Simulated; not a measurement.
# H2Zn2O8, PBEsol: a self-consistent calculation at fixed positions

Program: an electronic-structure code (development build), plane waves with its own PAW datasets. The cell is a known structure type with other elements put in, then strained and with its atoms displaced. It was generated, and needn't be a real material.

## Input

Lengths are in Å, energies in eV and positions fractional. Keys for the starting density, mixing and convergence are left out.

```yaml
crystal:
  lattice:
    - [4.431922, -0.007375, -0.008965]
    - [-0.009007, 5.40006, -0.089391]
    - [-0.034417, -0.076231, 4.62231]
  atoms:
    - { symbol: H, position: [0.99575, 0.821513, 0.256401] }
    - { symbol: H, position: [0.004968, 0.201708, 0.743304] }
    - { symbol: Zn, position: [0.501369, 0.683316, 0.749929] }
    - { symbol: Zn, position: [0.49599, 0.299571, 0.251963] }
    - { symbol: O, position: [0.260309, 0.622022, 0.400945] }
    - { symbol: O, position: [0.746847, 0.624079, 0.097356] }
    - { symbol: O, position: [0.74792, 0.362255, 0.585974] }
    - { symbol: O, position: [0.258658, 0.374557, 0.891984] }
    - { symbol: O, position: [0.784362, 0.900449, 0.565046] }
    - { symbol: O, position: [0.209686, 0.893693, 0.931635] }
    - { symbol: O, position: [0.227687, 0.099381, 0.46561] }
    - { symbol: O, position: [0.785385, 0.097935, 0.051661] }
kpoints:
  mp_grid: { grid: [4, 4, 4], shift: [0.5, 0.0, 0.0] }
magnetization:
  spin_polarized: false
scf:
  occupations: { method: fermi_dirac }
  lower_state_search: "off"
hamiltonian:
  pseudopotentials: { kind: paw }
  xc: pbesol
basis:
  ecutwfc: 420
```

## Result

- Free energy: -11050.9157 eV per cell, -920.9096 eV per atom (its zero depends on the PAW datasets)
- Energy extrapolated to zero smearing: -11050.6482 eV per cell
- Valence electrons: 74
- k-points at the start of the run: 32
- Spin: not polarised

Electrons near each atom are the smooth valence density's integral over a sphere (radii in Å: H 0.66, Zn 1.40, O 0.95). The spheres may overlap, only waves up to 11 Å⁻¹ are summed, and the values aren't ionic charges.

| Atom | Electrons |
|---|---|
| H 1 | 0.35 |
| H 2 | 0.39 |
| Zn 3 | 12.11 |
| Zn 4 | 12.10 |
| O 5 | 5.35 |
| O 6 | 5.33 |
| O 7 | 5.36 |
| O 8 | 5.35 |
| O 9 | 5.26 |
| O 10 | 5.27 |
| O 11 | 5.28 |
| O 12 | 5.28 |

Long-wave Fourier components of the smooth valence density, as its integral over the cell times exp(-iG·r), in electrons:

| h k l | d, Å | Re | Im |
|---|---|---|---|
| 0 1 0 | 5.398 | -4.53 | -0.61 |
| 0 0 1 | 4.620 | -0.76 | 1.38 |
| 1 0 0 | 4.432 | -14.8 | -0.18 |
| 0 1 -1 | 3.569 | 11.6 | 0.60 |
| 0 1 1 | 3.454 | -11.7 | 1.14 |
| 1 -1 0 | 3.431 | 10.2 | -0.14 |
| 1 1 0 | 3.419 | 10.1 | 1.03 |
| 1 0 -1 | 3.214 | -0.17 | 0.06 |
| 1 0 1 | 3.183 | 1.28 | 0.93 |
| 1 1 -1 | 2.786 | -15.1 | -0.48 |
| 1 -1 1 | 2.773 | -13.5 | 1.41 |
| 1 -1 -1 | 2.737 | 15.4 | -0.99 |
| 1 1 1 | 2.712 | 13.9 | 1.05 |
| 0 2 0 | 2.699 | -7.91 | -1.10 |

This state isn't known to be the ground state.
